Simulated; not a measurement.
# O4Ta4N4Sb2I2, a composed functional: a self-consistent calculation at fixed positions

Program: an electronic-structure code (development build), plane waves with its own PAW datasets. The cell is a stack of two films. It was generated, and needn't be a real material.

## Input

Lengths are in Å, energies in eV and positions fractional. Keys for the starting density, mixing and convergence are left out.

```yaml
crystal:
  lattice:
    - [4.992654, 0.080134, -0.058342]
    - [0.080135, 5.072674, 0.021502]
    - [-0.141787, 0.052254, 12.173317]
  atoms:
    - { symbol: O, position: [0.311358, 0.808345, 0.101455] }
    - { symbol: O, position: [0.811572, 0.64151, 0.048554] }
    - { symbol: O, position: [0.653194, 0.128802, 0.048063] }
    - { symbol: O, position: [0.155935, 0.310444, 0.101053] }
    - { symbol: Ta, position: [0.033742, 0.633866, 0.198734] }
    - { symbol: Ta, position: [0.535424, 0.641986, 0.371723] }
    - { symbol: Ta, position: [0.948098, 0.146186, 0.372289] }
    - { symbol: Ta, position: [0.43716, 0.140577, 0.197344] }
    - { symbol: "N", position: [0.741172, 0.890817, 0.26174] }
    - { symbol: "N", position: [0.238519, 0.397532, 0.305221] }
    - { symbol: "N", position: [0.230277, 0.900781, 0.308755] }
    - { symbol: "N", position: [0.730463, 0.390343, 0.260641] }
    - { symbol: Sb, position: [0.337557, 0.440652, 0.802211] }
    - { symbol: Sb, position: [0.845281, 0.432335, 0.595908] }
    - { symbol: I, position: [0.344178, 0.938506, 0.551505] }
    - { symbol: I, position: [0.837209, 0.931743, 0.846218] }
kpoints:
  mp_grid: { grid: [4, 4, 2], shift: [0.5, 0.5, 0.5] }
magnetization:
  spin_polarized: false
scf:
  occupations: { method: fermi_dirac, width: 0.017 }
  lower_state_search: "off"
hamiltonian:
  pseudopotentials: { kind: paw }
  xc:
    exchange: { pbe: { weight: 1.0, kappa: 0.669, mu: 0.2249 } }
    correlation: pbe
basis:
  ecutwfc: 420
```

## Result

- Free energy: -71539.5228 eV per cell, -4471.2202 eV per atom (its zero depends on the PAW datasets)
- Energy extrapolated to zero smearing: -71539.5159 eV per cell
- Valence electrons: 160
- k-points at the start of the run: 16
- Spin: not polarised

Electrons near each atom are the smooth valence density's integral over a sphere (radii in Å: O 0.95, Ta 1.40, N 1.02, Sb 1.40, I 1.40). The spheres may overlap, only waves up to 11 Å⁻¹ are summed, and the values aren't ionic charges.

| Atom | Electrons |
|---|---|
| O 1 | 5.55 |
| O 2 | 5.33 |
| O 3 | 5.33 |
| O 4 | 5.61 |
| Ta 5 | 11.68 |
| Ta 6 | 11.33 |
| Ta 7 | 11.36 |
| Ta 8 | 11.67 |
| N 9 | 5.07 |
| N 10 | 5.15 |
| N 11 | 5.12 |
| N 12 | 5.08 |
| Sb 13 | 12.65 |
| Sb 14 | 12.91 |
| I 15 | 15.06 |
| I 16 | 14.86 |

Long-wave Fourier components of the smooth valence density, as its integral over the cell times exp(-iG·r), in electrons:

| h k l | d, Å | Re | Im |
|---|---|---|---|
| 0 0 1 | 12.171 | -5.78 | -30.2 |
| 0 0 2 | 6.085 | -19.9 | -1.02 |
| 0 1 0 | 5.071 | 3.03 | 1.43 |
| 1 0 0 | 4.990 | 0.37 | -0.47 |
| 0 1 1 | 4.696 | 0.96 | -0.68 |
| 0 1 -1 | 4.666 | 0.49 | 3.07 |
| 1 0 -1 | 4.655 | 9.41 | 3.45 |
| 1 0 1 | 4.579 | -2.54 | 5.02 |
| 0 0 3 | 4.057 | -14.7 | 10.1 |
| 0 1 2 | 3.913 | 6.25 | 10.4 |
| 1 0 -2 | 3.904 | 7.00 | 4.07 |
| 0 1 -2 | 3.878 | 13.6 | -2.96 |
| 1 0 2 | 3.815 | -10.7 | 5.63 |
| 1 1 0 | 3.615 | -6.34 | -1.90 |

This state isn't known to be the ground state.
